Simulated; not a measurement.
# Co2, PBE: a self-consistent calculation at fixed positions

Program: an electronic-structure code (development build), plane waves with its own PAW datasets. The cell is a known structure type with other elements put in, then strained and with its atoms displaced. It was generated, and needn't be a real material.

## Input

Lengths are in Å, energies in eV and positions fractional. Keys for the starting density, mixing and convergence are left out.

```yaml
crystal:
  lattice:
    - [1.28721, 2.230997, -0.000841]
    - [-1.313916, 2.246416, 0.007558]
    - [-0.013129, 0.006062, 4.066747]
  atoms:
    - { symbol: Co, position: [0.323327, 0.307474, 0.292123] }
    - { symbol: Co, position: [0.638319, 0.697145, 0.76502] }
kpoints:
  mp_grid: { grid: [8, 8, 5], shift: [0.0, 0.0, 0.0] }
magnetization:
  spin_polarized: false
scf:
  occupations: { method: fermi_dirac }
  lower_state_search: "off"
hamiltonian:
  pseudopotentials: { kind: paw }
  xc: pbe
basis:
  ecutwfc: 420
```

## Result

- Free energy: -10251.6337 eV per cell, -5125.8169 eV per atom (its zero depends on the PAW datasets)
- Energy extrapolated to zero smearing: -10251.5235 eV per cell
- Valence electrons: 34
- k-points at the start of the run: 162
- Spin: not polarised

Electrons near each atom are the smooth valence density's integral over a sphere (radii in Å: Co 1.39). The spheres may overlap, only waves up to 11 Å⁻¹ are summed, and the values aren't ionic charges.

| Atom | Electrons |
|---|---|
| Co 1 | 16.81 |
| Co 2 | 16.80 |

Long-wave Fourier components of the smooth valence density, as its integral over the cell times exp(-iG·r), in electrons:

| h k l | d, Å | Re | Im |
|---|---|---|---|
| 0 0 1 | 4.067 | -2.40 | 0.43 |
| 0 1 0 | 2.261 | -7.13 | 0.10 |
| 1 1 0 | 2.239 | -12.4 | -1.32 |
| 1 0 0 | 2.237 | -11.4 | -1.38 |
| 0 0 2 | 2.033 | -17.8 | 6.68 |
| 0 1 1 | 1.982 | -16.8 | 3.31 |
| 0 1 -1 | 1.970 | 17.9 | 2.98 |
| 1 0 -1 | 1.964 | 15.7 | 4.87 |
| 1 1 1 | 1.964 | 15.9 | -1.17 |
| 1 1 -1 | 1.959 | -13.4 | -3.93 |
| 1 0 1 | 1.957 | -14.6 | 0.86 |
| 0 1 2 | 1.517 | 6.62 | -2.60 |
| 1 0 -2 | 1.508 | 5.05 | 2.63 |
| 1 1 2 | 1.507 | 6.27 | -1.62 |

This state isn't known to be the ground state.
